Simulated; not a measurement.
# O12Ti4La4, PBE: a self-consistent calculation at fixed positions

Program: an electronic-structure code (development build), plane waves with its own PAW datasets. The cell is disordered. It was generated, and needn't be a real material.

## Input

Lengths are in Å, energies in eV and positions fractional. Keys for the starting density, mixing and convergence are left out.

```yaml
crystal:
  lattice:
    - [7.205991, -1.513881, 0.468677]
    - [0.255638, 5.733804, 0.327518]
    - [-0.198832, -0.588008, 5.731214]
  atoms:
    - { symbol: O, position: [0.353485, 0.271033, 0.347011] }
    - { symbol: O, position: [0.818031, 0.548252, 0.220056] }
    - { symbol: O, position: [0.648252, 0.330644, 0.419632] }
    - { symbol: O, position: [0.004757, 0.382166, 0.257859] }
    - { symbol: O, position: [0.466354, 0.705399, 0.344431] }
    - { symbol: O, position: [0.872415, 0.030271, 0.207499] }
    - { symbol: O, position: [0.163042, 0.563398, 0.361914] }
    - { symbol: O, position: [0.457785, 0.388775, 0.562126] }
    - { symbol: O, position: [0.612729, 0.588289, 0.479469] }
    - { symbol: O, position: [0.177, 0.559866, 0.975839] }
    - { symbol: O, position: [0.908493, 0.054921, 0.470092] }
    - { symbol: O, position: [0.916224, 0.691328, 0.014291] }
    - { symbol: Ti, position: [0.580545, 0.027556, 0.202516] }
    - { symbol: Ti, position: [0.540204, 0.073649, 0.656885] }
    - { symbol: Ti, position: [0.311623, 0.671764, 0.660236] }
    - { symbol: Ti, position: [0.815194, 0.962468, 0.858898] }
    - { symbol: La, position: [0.174455, 0.929336, 0.180685] }
    - { symbol: La, position: [0.172413, 0.17141, 0.692187] }
    - { symbol: La, position: [0.498135, 0.456289, 0.009186] }
    - { symbol: La, position: [0.900295, 0.535682, 0.62262] }
kpoints:
  mp_grid: { grid: [3, 3, 3], shift: [0.0, 0.5, 0.5] }
magnetization:
  spin_polarized: false
scf:
  occupations: { method: fermi_dirac }
  lower_state_search: "off"
hamiltonian:
  pseudopotentials: { kind: paw }
  xc: pbe
basis:
  ecutwfc: 420
```

## Result

- Free energy: -41783.1193 eV per cell, -2089.1560 eV per atom (its zero depends on the PAW datasets)
- Energy extrapolated to zero smearing: -41782.8706 eV per cell
- Valence electrons: 164
- k-points at the start of the run: 14
- Spin: not polarised

Electrons near each atom are the smooth valence density's integral over a sphere (radii in Å: O 0.95, Ti 1.40, La 1.40). The spheres may overlap, only waves up to 11 Å⁻¹ are summed, and the values aren't ionic charges.

| Atom | Electrons |
|---|---|
| O 1 | 5.75 |
| O 2 | 5.55 |
| O 3 | 5.82 |
| O 4 | 5.53 |
| O 5 | 5.71 |
| O 6 | 5.69 |
| O 7 | 5.69 |
| O 8 | 5.88 |
| O 9 | 5.73 |
| O 10 | 5.61 |
| O 11 | 5.62 |
| O 12 | 5.70 |
| Ti 13 | 11.18 |
| Ti 14 | 11.28 |
| Ti 15 | 11.37 |
| Ti 16 | 11.24 |
| La 17 | 8.51 |
| La 18 | 8.67 |
| La 19 | 8.48 |
| La 20 | 8.54 |

Long-wave Fourier components of the smooth valence density, as its integral over the cell times exp(-iG·r), in electrons:

| h k l | d, Å | Re | Im |
|---|---|---|---|
| 1 0 0 | 7.279 | -8.05 | 3.03 |
| 0 0 1 | 5.753 | -16.0 | -10.7 |
| 0 1 0 | 5.673 | -4.73 | -0.25 |
| 1 -1 0 | 4.856 | -2.56 | 5.19 |
| 1 0 1 | 4.612 | 19.2 | 1.64 |
| 1 0 -1 | 4.421 | 8.62 | 6.38 |
| 1 1 0 | 4.171 | 3.29 | 21.2 |
| 0 1 -1 | 4.121 | 11.3 | 7.71 |
| 0 1 1 | 3.962 | 6.68 | 14.1 |
| 1 -1 1 | 3.831 | -1.31 | 3.68 |
| 2 0 0 | 3.639 | 8.08 | 5.71 |
| 1 -1 -1 | 3.601 | 5.51 | -3.71 |
| 1 1 -1 | 3.383 | 0.92 | 9.38 |
| 1 1 1 | 3.371 | -12.9 | 12.2 |

This state isn't known to be the ground state.
